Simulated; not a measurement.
# F7SrAl2B2, PBE: a self-consistent calculation at fixed positions

Program: an electronic-structure code (development build), plane waves with its own PAW datasets. The cell is a known structure type with other elements put in, then strained and with its atoms displaced. It was generated, and needn't be a real material.

## Input

Lengths are in Å, energies in eV and positions fractional. Keys for the starting density, mixing and convergence are left out.

```yaml
crystal:
  lattice:
    - [2.641021, 4.55751, 0.00838]
    - [-2.609179, 4.539126, 0.005237]
    - [-0.0055, -3.019418, 8.420793]
  atoms:
    - { symbol: F, position: [0.51386, 0.51021, 0.521248] }
    - { symbol: F, position: [0.317847, 0.924269, 0.782551] }
    - { symbol: F, position: [0.502179, 0.317335, 0.794759] }
    - { symbol: F, position: [0.951121, 0.536809, 0.795352] }
    - { symbol: F, position: [0.49667, 0.027749, 0.208635] }
    - { symbol: F, position: [0.063602, 0.672809, 0.20537] }
    - { symbol: F, position: [0.674806, 0.52058, 0.198684] }
    - { symbol: Sr, position: [0.983138, 0.021617, 0.006763] }
    - { symbol: Al, position: [0.576712, 0.567159, 0.710264] }
    - { symbol: Al, position: [0.459636, 0.393568, 0.277677] }
    - { symbol: B, position: [0.734235, 0.761351, 0.215821] }
    - { symbol: B, position: [0.284243, 0.241224, 0.798167] }
kpoints:
  mp_grid: { grid: [4, 4, 2], shift: [0.5, 0.0, 0.0] }
magnetization:
  spin_polarized: false
scf:
  occupations: { method: fermi_dirac }
  lower_state_search: "off"
hamiltonian:
  pseudopotentials: { kind: paw }
  xc: pbe
basis:
  ecutwfc: 420
```

## Result

- Free energy: -10582.7752 eV per cell, -881.8979 eV per atom (its zero depends on the PAW datasets)
- Energy extrapolated to zero smearing: -10582.6791 eV per cell
- Valence electrons: 71
- k-points at the start of the run: 16
- Spin: not polarised

Electrons near each atom are the smooth valence density's integral over a sphere (radii in Å: F 0.96, Sr 1.40, Al 1.40, B 1.15). The spheres may overlap, only waves up to 11 Å⁻¹ are summed, and the values aren't ionic charges.

| Atom | Electrons |
|---|---|
| F 1 | 6.82 |
| F 2 | 6.82 |
| F 3 | 6.85 |
| F 4 | 6.76 |
| F 5 | 6.94 |
| F 6 | 6.77 |
| F 7 | 6.86 |
| Sr 8 | 8.00 |
| Al 9 | 4.38 |
| Al 10 | 2.94 |
| B 11 | 4.82 |
| B 12 | 3.82 |

Long-wave Fourier components of the smooth valence density, as its integral over the cell times exp(-iG·r), in electrons:

| h k l | d, Å | Re | Im |
|---|---|---|---|
| 0 0 1 | 8.425 | 13.2 | 0.59 |
| 1 0 0 | 4.490 | -8.69 | 0.89 |
| 1 1 -1 | 4.474 | -7.35 | -0.55 |
| 0 1 0 | 4.463 | -7.66 | 2.91 |
| 1 0 -1 | 4.287 | 1.95 | 1.07 |
| 1 1 0 | 4.284 | 2.33 | -0.50 |
| 0 1 -1 | 4.266 | 1.80 | 0.76 |
| 0 0 2 | 4.213 | -23.6 | -2.77 |
| 1 0 1 | 3.703 | 18.7 | -0.54 |
| 1 1 -2 | 3.686 | 20.2 | 0.92 |
| 0 1 1 | 3.684 | 17.4 | -1.82 |
| 1 1 1 | 3.386 | -0.02 | 2.76 |
| 1 0 -2 | 3.382 | 1.39 | 0.28 |
| 0 1 -2 | 3.374 | -0.94 | -4.50 |

This state isn't known to be the ground state.
